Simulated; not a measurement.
# K4P4Na2In2, PBE: a self-consistent calculation at fixed positions

Program: an electronic-structure code (development build), plane waves with its own PAW datasets. The cell is strained, with displaced atoms. It was generated, and needn't be a real material.

## Input

Lengths are in Å, energies in eV and positions fractional. Keys for the starting density, mixing and convergence are left out.

```yaml
crystal:
  lattice:
    - [0.048335, 0.008011, 6.38061]
    - [6.531451, -0.09597, 0.048492]
    - [3.134053, 7.327105, -3.157056]
  atoms:
    - { symbol: K, position: [0.796267, 0.449097, 0.605725] }
    - { symbol: K, position: [0.201358, 0.606437, 0.368701] }
    - { symbol: K, position: [0.692912, 0.030468, 0.34755] }
    - { symbol: K, position: [0.321685, 0.909179, 0.653441] }
    - { symbol: P, position: [0.596972, 0.655804, 0.20813] }
    - { symbol: P, position: [0.372804, 0.389151, 0.79755] }
    - { symbol: P, position: [0.872867, 0.818956, 0.826148] }
    - { symbol: P, position: [0.094998, 0.166959, 0.204146] }
    - { symbol: Na, position: [0.21833, 0.97764, 0.967427] }
    - { symbol: Na, position: [0.802038, 0.016773, 0.002013] }
    - { symbol: In, position: [0.782703, 0.518419, 0.986228] }
    - { symbol: In, position: [0.234445, 0.490584, 0.988987] }
kpoints:
  mp_grid: { grid: [3, 3, 3], shift: [0.5, 0.5, 0.0] }
magnetization:
  spin_polarized: false
scf:
  occupations: { method: fermi_dirac }
  lower_state_search: "off"
hamiltonian:
  pseudopotentials: { kind: paw }
  xc: pbe
basis:
  ecutwfc: 420
```

## Result

- Free energy: -23344.8741 eV per cell, -1945.4062 eV per atom (its zero depends on the PAW datasets)
- Energy extrapolated to zero smearing: -23344.8738 eV per cell
- Valence electrons: 100
- k-points at the start of the run: 14
- Spin: not polarised

Electrons near each atom are the smooth valence density's integral over a sphere (radii in Å: K 1.40, P 1.39, Na 1.40, In 1.40). The spheres may overlap, only waves up to 11 Å⁻¹ are summed, and the values aren't ionic charges.

| Atom | Electrons |
|---|---|
| K 1 | 7.88 |
| K 2 | 7.87 |
| K 3 | 7.86 |
| K 4 | 7.87 |
| P 5 | 4.35 |
| P 6 | 4.49 |
| P 7 | 4.79 |
| P 8 | 4.44 |
| Na 9 | 8.47 |
| Na 10 | 8.56 |
| In 11 | 11.71 |
| In 12 | 11.58 |

Long-wave Fourier components of the smooth valence density, as its integral over the cell times exp(-iG·r), in electrons:

| h k l | d, Å | Re | Im |
|---|---|---|---|
| 0 0 1 | 7.377 | 25.0 | 2.01 |
| 0 1 0 | 6.036 | -6.97 | 6.78 |
| 0 1 1 | 5.907 | -5.11 | -3.33 |
| 1 0 0 | 5.862 | 5.95 | -0.12 |
| 1 0 -1 | 5.850 | 4.68 | -0.37 |
| 1 1 0 | 4.598 | 1.99 | -0.59 |
| 1 -1 -1 | 4.529 | -1.72 | 0.88 |
| 0 1 -1 | 3.985 | -1.57 | 0.77 |
| 1 1 -1 | 3.935 | -9.42 | 2.18 |
| 1 0 1 | 3.900 | 9.97 | -1.07 |
| 1 -1 0 | 3.899 | -5.14 | 2.01 |
| 1 0 -2 | 3.890 | 5.82 | 0.48 |
| 0 1 2 | 3.874 | -10.5 | 0.42 |
| 1 1 1 | 3.870 | 7.93 | 1.25 |

This state isn't known to be the ground state.
